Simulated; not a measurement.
# ICa2N, PBE: a self-consistent calculation at fixed positions

Program: an electronic-structure code (development build), plane waves with its own PAW datasets. The cell is a known structure type with other elements put in, then strained and with its atoms displaced. It was generated, and needn't be a real material.

## Input

Lengths are in Å, energies in eV and positions fractional. Keys for the starting density, mixing and convergence are left out.

```yaml
crystal:
  lattice:
    - [3.879586, -0.016238, 0.07534]
    - [-1.953855, 3.229144, -0.03564]
    - [0.153945, -2.142848, 7.592054]
  atoms:
    - { symbol: I, position: [0.977197, 0.046542, 0.024552] }
    - { symbol: Ca, position: [0.256913, 0.45561, 0.66854] }
    - { symbol: Ca, position: [0.761905, 0.48452, 0.319529] }
    - { symbol: "N", position: [0.51713, 0.987574, 0.500907] }
kpoints:
  mp_grid: { grid: [6, 6, 3], shift: [0.0, 0.5, 0.5] }
magnetization:
  spin_polarized: false
scf:
  occupations: { method: fermi_dirac }
  lower_state_search: "off"
hamiltonian:
  pseudopotentials: { kind: paw }
  xc: pbe
basis:
  ecutwfc: 420
```

## Result

- Free energy: -11534.9166 eV per cell, -2883.7292 eV per atom (its zero depends on the PAW datasets)
- Energy extrapolated to zero smearing: -11534.9166 eV per cell
- Valence electrons: 42
- k-points at the start of the run: 54
- Spin: not polarised

Electrons near each atom are the smooth valence density's integral over a sphere (radii in Å: I 1.40, Ca 1.40, N 1.02). The spheres may overlap, only waves up to 11 Å⁻¹ are summed, and the values aren't ionic charges.

| Atom | Electrons |
|---|---|
| I 1 | 15.22 |
| Ca 2 | 8.49 |
| Ca 3 | 8.54 |
| N 4 | 4.64 |

Long-wave Fourier components of the smooth valence density, as the integral over the cell of the density times exp(-iG·r), in electrons:

| h k l | d, Å | Re | Im |
|---|---|---|---|
| 0 0 1 | 7.589 | 2.28 | -2.68 |
| 0 0 2 | 3.795 | 8.09 | -4.35 |
| 1 0 0 | 3.291 | 7.19 | 2.00 |
| 1 -1 0 | 3.284 | 6.98 | 5.10 |
| 1 -1 1 | 3.228 | 3.31 | 4.59 |
| 0 1 -1 | 3.188 | 11.2 | -1.15 |
| 1 0 -1 | 3.150 | 3.29 | 3.76 |
| 0 1 0 | 3.100 | 2.27 | -4.91 |
| 1 0 1 | 2.904 | 23.0 | -0.72 |
| 1 -1 -1 | 2.837 | 20.1 | 2.18 |
| 0 1 -2 | 2.801 | 19.7 | 1.25 |
| 1 -1 2 | 2.733 | 14.0 | 0.44 |
| 1 0 -2 | 2.635 | 13.0 | 3.13 |
| 0 1 1 | 2.631 | 10.3 | -2.88 |

This state isn't known to be the ground state.
